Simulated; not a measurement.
# RhLu, a composed functional: a self-consistent calculation at fixed positions

Program: an electronic-structure code (development build), plane waves with its own PAW datasets. The cell is a known structure type with other elements put in, at an estimated volume. It was generated, and needn't be a real material.

## Input

Lengths are in Å, energies in eV and positions fractional. Keys for the starting density, mixing and convergence are left out.

```yaml
crystal:
  lattice:
    - [3.349162, 0.0, 0.0]
    - [0.0, 3.349162, 0.0]
    - [0.0, 0.0, 3.349162]
  atoms:
    - { symbol: Rh, position: [0.5, 0.5, 0.5] }
    - { symbol: Lu, position: [0.0, 0.0, 0.0] }
kpoints:
  mp_grid: { grid: [5, 5, 5], shift: [0.5, 0.5, 0.5] }
magnetization:
  spin_polarized: false
scf:
  occupations: { method: fermi_dirac }
  lower_state_search: "off"
hamiltonian:
  pseudopotentials: { kind: paw }
  xc: { exchange: r2scan, correlation: pbe }
basis:
  ecutwfc: 500
```

## Result

- Free energy: -21157.9756 eV per cell, -10578.9878 eV per atom (its zero depends on the PAW datasets)
- Energy extrapolated to zero smearing: -21157.9475 eV per cell
- Valence electrons: 42
- k-points at the start of the run: 10
- Spin: not polarised

Electrons near each atom are the smooth valence density's integral over a sphere (radii in Å: Rh 1.40, Lu 1.40). The spheres may overlap, only waves up to 11 Å⁻¹ are summed, and the values aren't ionic charges.

| Atom | Electrons |
|---|---|
| Rh 1 | 16.29 |
| Lu 2 | 23.02 |

Long-wave Fourier components of the smooth valence density, as its integral over the cell times exp(-iG·r), in electrons:

| h k l | d, Å | Re | Im |
|---|---|---|---|
| 0 0 1 | 3.349 | 6.54 | 0.00 |
| 0 1 0 | 3.349 | 6.54 | 0.00 |
| 1 0 0 | 3.349 | 6.54 | 0.00 |
| 0 1 1 | 2.368 | 23.0 | 0.00 |
| 0 1 -1 | 2.368 | 23.0 | 0.00 |
| 1 0 1 | 2.368 | 23.0 | 0.00 |
| 1 0 -1 | 2.368 | 23.0 | 0.00 |
| 1 1 0 | 2.368 | 23.0 | 0.00 |
| 1 -1 0 | 2.368 | 23.0 | 0.00 |
| 1 1 1 | 1.934 | 5.91 | 0.00 |
| 1 1 -1 | 1.934 | 5.91 | 0.00 |
| 1 -1 1 | 1.934 | 5.91 | 0.00 |
| 1 -1 -1 | 1.934 | 5.91 | 0.00 |
| 0 0 2 | 1.675 | 15.0 | 0.00 |

This state isn't known to be the ground state.
